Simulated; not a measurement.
# Ni2TiSn, r2SCAN0: a self-consistent calculation at fixed positions

Program: an electronic-structure code (development build), plane waves with its own PAW datasets. The cell matches entry 1538588 of the Crystallography Open Database, at 0.987 times its volume per atom.

## Input

Lengths are in Å, energies in eV and positions fractional. Keys for the starting density, mixing and convergence are left out.

```yaml
crystal:
  lattice:
    - [0.0, 3.03126055, 3.03126055]
    - [3.03126055, 0.0, 3.03126055]
    - [3.03126055, 3.03126055, 0.0]
  atoms:
    - { symbol: Ni, position: [0.25, 0.25, 0.25], spin: 2.0 }
    - { symbol: Ni, position: [0.75, 0.75, 0.75], spin: 2.0 }
    - { symbol: Ti, position: [0.5, 0.5, 0.5], spin: 1.0 }
    - { symbol: Sn, position: [0.0, 0.0, 0.0] }
kpoints:
  mp_grid: { grid: [5, 5, 5], shift: [0, 0, 0] }
magnetization:
  spin_polarized: true
scf:
  occupations: { method: gaussian, width: 0.0334 }
hamiltonian:
  pseudopotentials: { kind: paw }
  xc: r2scan0
basis:
  ecutwfc: 500
```

## Result

- Free energy: -20227.8238 eV per cell, -5056.9560 eV per atom (its zero depends on the PAW datasets)
- Energy extrapolated to zero smearing: -20227.8238 eV per cell
- Valence electrons: 62
- k-points at the start of the run: 10
- Spin: collinear
- Total spin moment of the cell: about -0.1 μB

Electrons near each atom are the smooth valence density's integral over a sphere (radii in Å: Ni 1.38, Ti 1.40, Sn 1.40). The spheres may overlap, only waves up to 11 Å⁻¹ are summed, and the values aren't ionic charges. The spin moments are the program's own, from other spheres that don't overlap.

| Atom | Electrons | Spin moment, μB |
|---|---|---|
| Ni 1 | 17.95 | 0.04 |
| Ni 2 | 17.95 | 0.04 |
| Ti 3 | 10.94 | -0.14 |
| Sn 4 | 12.64 | 0.00 |

Long-wave Fourier components of the smooth valence density, as its integral over the cell times exp(-iG·r), in electrons:

| h k l | d, Å | Re | Im |
|---|---|---|---|
| 0 0 1 | 3.500 | 1.15 | 0.00 |
| 0 1 0 | 3.500 | 1.15 | 0.00 |
| 1 0 0 | 3.500 | 1.15 | 0.00 |
| 1 1 1 | 3.500 | 1.15 | 0.00 |
| 0 1 1 | 3.031 | -12.1 | 0.00 |
| 1 0 1 | 3.031 | -12.1 | 0.00 |
| 1 1 0 | 3.031 | -12.1 | 0.00 |
| 1 2 1 | 2.143 | 33.1 | 0.00 |
| 2 1 1 | 2.143 | 33.1 | 0.00 |
| 0 1 -1 | 2.143 | 33.1 | 0.00 |
| 1 0 -1 | 2.143 | 33.1 | 0.00 |
| 1 1 2 | 2.143 | 33.1 | 0.00 |
| 1 -1 0 | 2.143 | 33.1 | 0.00 |
| 0 1 2 | 1.828 | 0.42 | 0.00 |

This state isn't known to be the ground state.
